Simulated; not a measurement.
# In5CoDy, PBE +U: a self-consistent calculation at fixed positions

Program: an electronic-structure code (development build), plane waves with its own PAW datasets. The cell is a known structure type with other elements put in, at an estimated volume. It was generated, and needn't be a real material.

## Input

Lengths are in Å, energies in eV and positions fractional. Keys for the starting density, mixing and convergence are left out.

```yaml
crystal:
  lattice:
    - [4.56219405, 0.0, 0.0]
    - [0.0, 4.56219405, 0.0]
    - [0.0, 0.0, 7.43576457]
  atoms:
    - { symbol: In, position: [0.0, 0.5, 0.3051], spin: 0.0 }
    - { symbol: In, position: [0.5, 0.0, 0.3051], spin: 0.0 }
    - { symbol: In, position: [0.0, 0.5, 0.6949], spin: 0.0 }
    - { symbol: In, position: [0.5, 0.0, 0.6949], spin: 0.0 }
    - { symbol: Co, position: [0.0, 0.0, 0.5], spin: 3.0 }
    - { symbol: In, position: [0.5, 0.5, 0.0], spin: 0.0 }
    - { symbol: Dy, position: [0.0, 0.0, 0.0], spin: -5.0 }
kpoints:
  mp_grid: { grid: [4, 4, 3], shift: [0.5, 0.5, 0.5] }
magnetization:
  spin_polarized: true
scf:
  occupations: { method: methfessel_paxton, width: 0.056 }
hamiltonian:
  pseudopotentials: { kind: paw }
  xc: pbe
  hubbard:
    projectors: atomic
    sites:
      - { species: Co, l: d, u: 7.79, j: 0.78 }
      - { species: Dy, l: f, u: 5.68, j: 0.89 }
basis:
  ecutwfc: 420
```

## Result

- Free energy: -43720.0698 eV per cell, -6245.7243 eV per atom (its zero depends on the PAW datasets)
- Energy extrapolated to zero smearing: -43720.0696 eV per cell
- Valence electrons: 102
- k-points at the start of the run: 24 (the crystal's symmetry wasn't imposed)
- Spin: collinear
- Total spin moment of the cell: about -2.3 μB

Electrons near each atom are the smooth valence density's integral over a sphere (radii in Å: In 1.40, Co 1.39, Dy 1.40). The spheres may overlap, only waves up to 11 Å⁻¹ are summed, and the values aren't ionic charges. The spin moments are the program's own, from other spheres that don't overlap.

| Atom | Electrons | Spin moment, μB |
|---|---|---|
| In 1 | 11.56 | -0.01 |
| In 2 | 11.56 | -0.01 |
| In 3 | 11.56 | -0.01 |
| In 4 | 11.56 | -0.01 |
| Co 5 | 16.52 | 1.93 |
| In 6 | 11.51 | 0.01 |
| Dy 7 | 18.05 | -4.11 |

Long-wave Fourier components of the smooth valence density, as its integral over the cell times exp(-iG·r), in electrons:

| h k l | d, Å | Re | Im |
|---|---|---|---|
| 0 0 1 | 7.436 | -1.94 | 0.00 |
| 0 1 0 | 4.562 | 20.7 | 0.00 |
| 1 0 0 | 4.562 | 20.7 | 0.00 |
| 0 1 1 | 3.889 | -8.35 | 0.00 |
| 0 1 -1 | 3.889 | -8.35 | 0.00 |
| 1 0 1 | 3.889 | -8.35 | 0.00 |
| 1 0 -1 | 3.889 | -8.35 | 0.00 |
| 0 0 2 | 3.718 | 9.85 | 0.00 |
| 1 1 0 | 3.226 | 2.25 | 0.00 |
| 1 -1 0 | 3.226 | 2.25 | 0.00 |
| 1 1 1 | 2.959 | 17.6 | 0.00 |
| 1 1 -1 | 2.959 | 17.6 | 0.00 |
| 1 -1 1 | 2.959 | 17.6 | 0.00 |
| 1 -1 -1 | 2.959 | 17.6 | 0.00 |

This state isn't known to be the ground state. An open f shell has many self-consistent states, and a run often ends in a higher one.
